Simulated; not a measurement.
# Mn2W2O8, PBE +U: a self-consistent calculation at fixed positions

Program: an electronic-structure code (development build), plane waves with its own PAW datasets. The cell matches entry 9013908 of the Crystallography Open Database, at 1.001 times its volume per atom.

## Input

Lengths are in Å, energies in eV and positions fractional. Keys for the starting density, mixing and convergence are left out.

```yaml
crystal:
  lattice:
    - [4.82897126, 0.0, 0.0]
    - [0.0, 5.76251702, 0.0]
    - [-0.09944618, 0.0, 4.99732558]
  atoms:
    - { symbol: Mn, position: [0.5, 0.6849, 0.25], spin: 4.5 }
    - { symbol: Mn, position: [0.5, 0.3151, 0.75], spin: -4.5 }
    - { symbol: W, position: [0.0, 0.18, 0.25], spin: 1.0 }
    - { symbol: W, position: [0.0, 0.82, 0.75], spin: -1.0 }
    - { symbol: O, position: [0.211, 0.102, 0.941], spin: 0.0 }
    - { symbol: O, position: [0.789, 0.102, 0.559], spin: 0.0 }
    - { symbol: O, position: [0.789, 0.898, 0.059], spin: 0.0 }
    - { symbol: O, position: [0.211, 0.898, 0.441], spin: 0.0 }
    - { symbol: O, position: [0.25, 0.375, 0.392], spin: 0.0 }
    - { symbol: O, position: [0.75, 0.375, 0.108], spin: 0.0 }
    - { symbol: O, position: [0.75, 0.625, 0.608], spin: 0.0 }
    - { symbol: O, position: [0.25, 0.625, 0.892], spin: 0.0 }
kpoints:
  mp_grid: { grid: [4, 3, 4], shift: [0.5, 0.5, 0.0] }
magnetization:
  spin_polarized: true
scf:
  occupations: { method: fermi_dirac, width: 0.0157 }
hamiltonian:
  pseudopotentials: { kind: paw }
  xc: pbe
  hubbard:
    projectors: all-electron-ortho-atomic
    sites:
      - { species: Mn, l: d, u: 6.12, j: 0.95 }
      - { species: W, l: d, u: 1.74, j: 0.63 }
basis:
  ecutwfc: 420
```

## Result

- Free energy: -33106.2808 eV per cell, -2758.8567 eV per atom (its zero depends on the PAW datasets)
- Energy extrapolated to zero smearing: -33106.2808 eV per cell
- Valence electrons: 106
- k-points at the start of the run: 16
- Spin: collinear
- Total spin moment of the cell: about 0.0 μB

Electrons near each atom are the smooth valence density's integral over a sphere (radii in Å: Mn 1.40, W 1.40, O 0.95). The spheres may overlap, only waves up to 11 Å⁻¹ are summed, and the values aren't ionic charges. The spin moments are the program's own, from other spheres that don't overlap.

| Atom | Electrons | Spin moment, μB |
|---|---|---|
| Mn 1 | 14.07 | 4.18 |
| Mn 2 | 14.07 | -4.18 |
| W 3 | 13.62 | -0.01 |
| W 4 | 13.62 | 0.01 |
| O 5 | 5.80 | 0.00 |
| O 6 | 5.80 | 0.00 |
| O 7 | 5.80 | 0.00 |
| O 8 | 5.80 | 0.00 |
| O 9 | 5.80 | 0.00 |
| O 10 | 5.80 | 0.00 |
| O 11 | 5.80 | 0.00 |
| O 12 | 5.80 | 0.00 |

Long-wave Fourier components of the smooth valence density, as its integral over the cell times exp(-iG·r), in electrons:

| h k l | d, Å | Re | Im |
|---|---|---|---|
| 0 1 0 | 5.763 | 1.21 | 0.00 |
| 1 0 0 | 4.828 | 0.76 | 0.00 |
| 0 1 1 | 3.775 | 0.66 | 0.00 |
| 0 1 -1 | 3.775 | -0.66 | 0.00 |
| 1 1 0 | 3.701 | 20.2 | 0.00 |
| 1 -1 0 | 3.701 | 20.2 | 0.00 |
| 1 1 -1 | 2.996 | 30.9 | 0.00 |
| 1 -1 -1 | 2.996 | -30.9 | 0.00 |
| 1 1 1 | 2.953 | -30.2 | 0.00 |
| 1 -1 1 | 2.953 | 30.2 | 0.00 |
| 0 2 0 | 2.881 | -17.5 | 0.00 |
| 0 0 2 | 2.499 | -14.8 | 0.00 |
| 0 2 1 | 2.496 | -6.92 | 0.00 |
| 0 2 -1 | 2.496 | 6.92 | 0.00 |

This state isn't known to be the ground state.
